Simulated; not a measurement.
# Tl3LaB, PBE: a self-consistent calculation at fixed positions

Program: an electronic-structure code (development build), plane waves with its own PAW datasets. The cell is a known structure type with other elements put in, at an estimated volume. It was generated, and needn't be a real material.

## Input

Lengths are in Å, energies in eV and positions fractional. Keys for the starting density, mixing and convergence are left out.

```yaml
crystal:
  lattice:
    - [5.014362, 0.0, 0.0]
    - [0.0, 5.014362, 0.0]
    - [0.0, 0.0, 5.014362]
  atoms:
    - { symbol: Tl, position: [0.0, 0.5, 0.5] }
    - { symbol: Tl, position: [0.5, 0.0, 0.5] }
    - { symbol: Tl, position: [0.5, 0.5, 0.0] }
    - { symbol: La, position: [0.0, 0.0, 0.0] }
    - { symbol: B, position: [0.5, 0.5, 0.5] }
kpoints:
  mp_grid: { grid: [4, 4, 4], shift: [0.5, 0.5, 0.5] }
magnetization:
  spin_polarized: false
scf:
  occupations: { method: fermi_dirac, width: 0.0101 }
  lower_state_search: "off"
hamiltonian:
  pseudopotentials: { kind: paw }
  xc: pbe
basis:
  ecutwfc: 420
```

## Result

- Free energy: -40736.4519 eV per cell, -8147.2904 eV per atom (its zero depends on the PAW datasets)
- Energy extrapolated to zero smearing: -40736.4494 eV per cell
- Valence electrons: 53
- k-points at the start of the run: 4
- Spin: not polarised

Electrons near each atom are the smooth valence density's integral over a sphere (radii in Å: Tl 1.40, La 1.40, B 1.15). The spheres may overlap, only waves up to 11 Å⁻¹ are summed, and the values aren't ionic charges.

| Atom | Electrons |
|---|---|
| Tl 1 | 11.37 |
| Tl 2 | 11.37 |
| Tl 3 | 11.37 |
| La 4 | 8.15 |
| B 5 | 2.45 |

Long-wave Fourier components of the smooth valence density, as its integral over the cell times exp(-iG·r), in electrons:

| h k l | d, Å | Re | Im |
|---|---|---|---|
| 0 0 1 | 5.014 | -5.16 | 0.00 |
| 0 1 0 | 5.014 | -5.16 | 0.00 |
| 1 0 0 | 5.014 | -5.16 | 0.00 |
| 0 1 1 | 3.546 | -1.40 | 0.00 |
| 0 1 -1 | 3.546 | -1.40 | 0.00 |
| 1 0 1 | 3.546 | -1.40 | 0.00 |
| 1 0 -1 | 3.546 | -1.40 | 0.00 |
| 1 1 0 | 3.546 | -1.40 | 0.00 |
| 1 -1 0 | 3.546 | -1.40 | 0.00 |
| 1 1 1 | 2.895 | 22.3 | 0.00 |
| 1 1 -1 | 2.895 | 22.3 | 0.00 |
| 1 -1 1 | 2.895 | 22.3 | 0.00 |
| 1 -1 -1 | 2.895 | 22.3 | 0.00 |
| 0 0 2 | 2.507 | 20.2 | 0.00 |

This state isn't known to be the ground state.
